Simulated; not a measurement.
# N4H8MnCl2, revPBE: a self-consistent calculation at fixed positions

Program: an electronic-structure code (development build), plane waves with its own PAW datasets. The cell is strained, with displaced atoms. It was generated, and needn't be a real material.

## Input

Lengths are in Å, energies in eV and positions fractional. Keys for the starting density, mixing and convergence are left out.

```yaml
crystal:
  lattice:
    - [4.6954, 3.986416, 0.050867]
    - [4.813689, -4.120506, 0.033452]
    - [1.162238, -0.025918, -4.189402]
  atoms:
    - { symbol: "N", position: [0.246081, 0.851742, 0.608756] }
    - { symbol: "N", position: [0.152606, 0.738739, 0.395596] }
    - { symbol: "N", position: [0.741053, 0.145668, 0.392699] }
    - { symbol: "N", position: [0.858489, 0.236733, 0.607439] }
    - { symbol: H, position: [0.330767, 0.994478, 0.459055] }
    - { symbol: H, position: [0.997271, 0.660094, 0.525804] }
    - { symbol: H, position: [0.675334, 0.011526, 0.517368] }
    - { symbol: H, position: [0.979372, 0.334101, 0.495179] }
    - { symbol: Mn, position: [0.019429, 0.998031, 0.984542] }
    - { symbol: Cl, position: [0.280645, 0.283015, 0.006288] }
    - { symbol: Cl, position: [0.722, 0.728822, 0.984634] }
    - { symbol: H, position: [0.370471, 0.727846, 0.707002] }
    - { symbol: H, position: [0.274419, 0.634065, 0.286381] }
    - { symbol: H, position: [0.625267, 0.279048, 0.30121] }
    - { symbol: H, position: [0.718363, 0.361988, 0.693853] }
kpoints:
  mp_grid: { grid: [3, 3, 4], shift: [0.0, 0.0, 0.5] }
magnetization:
  spin_polarized: false
scf:
  occupations: { method: gaussian, width: 0.2693 }
  lower_state_search: "off"
hamiltonian:
  pseudopotentials: { kind: paw }
  xc: revpbe
basis:
  ecutwfc: 420
```

## Result

- Free energy: -7736.1081 eV per cell, -515.7405 eV per atom (its zero depends on the PAW datasets)
- Energy extrapolated to zero smearing: -7735.9687 eV per cell
- Valence electrons: 57
- k-points at the start of the run: 18
- Spin: not polarised

Electrons near each atom are the smooth valence density's integral over a sphere (radii in Å: N 1.02, H 0.66, Mn 1.40, Cl 1.28). The spheres may overlap, only waves up to 11 Å⁻¹ are summed, and the values aren't ionic charges.

| Atom | Electrons |
|---|---|
| N 1 | 5.20 |
| N 2 | 5.24 |
| N 3 | 5.29 |
| N 4 | 5.24 |
| H 5 | 0.76 |
| H 6 | 0.75 |
| H 7 | 0.97 |
| H 8 | 0.94 |
| Mn 9 | 14.05 |
| Cl 10 | 6.19 |
| Cl 11 | 6.19 |
| H 12 | 0.84 |
| H 13 | 0.94 |
| H 14 | 0.85 |
| H 15 | 0.78 |

Long-wave Fourier components of the smooth valence density, as its integral over the cell times exp(-iG·r), in electrons:

| h k l | d, Å | Re | Im |
|---|---|---|---|
| 0 1 0 | 6.158 | 16.5 | 0.22 |
| 1 0 0 | 5.998 | 15.9 | -1.67 |
| 1 1 0 | 4.592 | 17.0 | -0.29 |
| 0 0 1 | 4.199 | 6.01 | 1.53 |
| 1 -1 0 | 4.052 | 5.64 | -0.89 |
| 0 1 1 | 3.796 | 6.03 | 1.64 |
| 1 0 1 | 3.743 | 5.99 | 0.08 |
| 1 1 1 | 3.596 | 1.32 | -0.12 |
| 0 1 -1 | 3.215 | 5.86 | -1.02 |
| 1 0 -1 | 3.200 | 5.59 | -2.77 |
| 0 2 0 | 3.079 | -5.67 | -0.33 |
| 2 0 0 | 2.999 | -5.68 | -2.71 |
| 1 -1 -1 | 2.923 | 26.3 | -2.90 |
| 1 -1 1 | 2.909 | 26.3 | 0.05 |

This state isn't known to be the ground state.
